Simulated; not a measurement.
# Zn2Hg2Sr2, r2SCAN: a self-consistent calculation at fixed positions

Program: an electronic-structure code (development build), plane waves with its own PAW datasets. The cell is a known structure type with other elements put in, at an estimated volume. It was generated, and needn't be a real material.

## Input

Lengths are in Å, energies in eV and positions fractional. Keys for the starting density, mixing and convergence are left out.

```yaml
crystal:
  lattice:
    - [4.54165, 0.0, 0.0]
    - [-2.270825, 3.933186, 0.0]
    - [0.0, 0.0, 9.196818]
  atoms:
    - { symbol: Zn, position: [0.3333, 0.6667, 0.75] }
    - { symbol: Zn, position: [0.6666, 0.3333, 0.25] }
    - { symbol: Hg, position: [0.3333, 0.6667, 0.25] }
    - { symbol: Hg, position: [0.6666, 0.3333, 0.75] }
    - { symbol: Sr, position: [0.0, 0.0, 0.0] }
    - { symbol: Sr, position: [0.0, 0.0, 0.5] }
kpoints:
  mp_grid: { grid: [5, 5, 2], shift: [0.0, 0.0, 0.0] }
magnetization:
  spin_polarized: false
scf:
  occupations: { method: fermi_dirac }
  lower_state_search: "off"
hamiltonian:
  pseudopotentials: { kind: paw }
  xc: r2scan
basis:
  ecutwfc: 500
```

## Result

- Free energy: -41419.7380 eV per cell, -6903.2897 eV per atom (its zero depends on the PAW datasets)
- Energy extrapolated to zero smearing: -41419.6675 eV per cell
- Valence electrons: 84
- k-points at the start of the run: 18
- Spin: not polarised

Electrons near each atom are the smooth valence density's integral over a sphere (radii in Å: Zn 1.40, Hg 1.40, Sr 1.40). The spheres may overlap, only waves up to 11 Å⁻¹ are summed, and the values aren't ionic charges.

| Atom | Electrons |
|---|---|
| Zn 1 | 11.27 |
| Zn 2 | 11.27 |
| Hg 3 | 18.74 |
| Hg 4 | 18.74 |
| Sr 5 | 7.95 |
| Sr 6 | 7.95 |

Long-wave Fourier components of the smooth valence density, as its integral over the cell times exp(-iG·r), in electrons:

| h k l | d, Å | Re | Im |
|---|---|---|---|
| 0 0 2 | 4.598 | -39.3 | 0.00 |
| 0 1 0 | 3.933 | -12.6 | 0.00 |
| 1 0 0 | 3.933 | -12.6 | -0.01 |
| 1 -1 0 | 3.933 | -12.6 | -0.01 |
| 0 1 1 | 3.616 | 8.75 | 0.00 |
| 0 1 -1 | 3.616 | -8.75 | 0.00 |
| 1 0 1 | 3.616 | -8.75 | 0.00 |
| 1 0 -1 | 3.616 | 8.75 | 0.00 |
| 1 -1 1 | 3.616 | 8.75 | 0.00 |
| 1 -1 -1 | 3.616 | -8.75 | 0.00 |
| 0 1 2 | 2.989 | 30.0 | 0.00 |
| 0 1 -2 | 2.989 | 30.0 | 0.00 |
| 1 0 2 | 2.989 | 30.0 | 0.01 |
| 1 0 -2 | 2.989 | 30.0 | 0.01 |

This state isn't known to be the ground state.
